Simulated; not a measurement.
# As2, r2SCAN50: a self-consistent calculation at fixed positions

Program: an electronic-structure code (development build), plane waves with its own PAW datasets. The system is an isolated atom, molecule or cluster in a periodic box.

## Input

Lengths are in Å, energies in eV and positions fractional. Keys for the starting density, mixing and convergence are left out.

```yaml
crystal:
  lattice:
    - [9.928856, 0.0, 0.0]
    - [0.0, 9.928856, 0.0]
    - [0.0, 0.0, 9.928856]
  atoms:
    - { symbol: As, position: [0.5, 0.5, 0.389765328], spin: 1.0 }
    - { symbol: As, position: [0.5, 0.5, 0.610234672], spin: 1.0 }
kpoints:
  mp_grid: { grid: [1, 1, 1], shift: [0, 0, 0] }
magnetization:
  spin_polarized: true
scf:
  occupations: { method: methfessel_paxton, width: 0.014 }
hamiltonian:
  pseudopotentials: { kind: paw }
  xc: r2scan50
basis:
  ecutwfc: 500
```

## Result

- Free energy: -9723.6870 eV per cell, -4861.8435 eV per atom (its zero depends on the PAW datasets)
- Energy extrapolated to zero smearing: -9723.6870 eV per cell
- Valence electrons: 30
- k-points at the start of the run: 1
- Spin: collinear
- Total spin moment of the cell: about 0.0 μB

Electrons near each atom are the smooth valence density's integral over a sphere (radii in Å: As 1.40). The spheres may overlap, only waves up to 11 Å⁻¹ are summed, and the values aren't ionic charges. The spin moments are the program's own, from other spheres that don't overlap.

| Atom | Electrons | Spin moment, μB |
|---|---|---|
| As 1 | 13.87 | -0.35 |
| As 2 | 13.87 | 0.35 |

Long-wave Fourier components of the smooth valence density, as its integral over the cell times exp(-iG·r), in electrons:

| h k l | d, Å | Re | Im |
|---|---|---|---|
| 0 0 1 | 9.929 | -22.1 | 0.00 |
| 0 1 0 | 9.929 | -28.7 | 0.00 |
| 1 0 0 | 9.929 | -28.7 | 0.00 |
| 0 1 1 | 7.021 | 21.1 | 0.00 |
| 0 1 -1 | 7.021 | 21.1 | 0.00 |
| 1 0 1 | 7.021 | 21.1 | 0.00 |
| 1 0 -1 | 7.021 | 21.1 | 0.00 |
| 1 1 0 | 7.021 | 27.4 | 0.00 |
| 1 -1 0 | 7.021 | 27.4 | 0.00 |
| 1 1 1 | 5.732 | -20.3 | 0.00 |
| 1 1 -1 | 5.732 | -20.3 | 0.00 |
| 1 -1 1 | 5.732 | -20.3 | 0.00 |
| 1 -1 -1 | 5.732 | -20.3 | 0.00 |
| 0 0 2 | 4.964 | 4.83 | 0.00 |

This state isn't known to be the ground state.
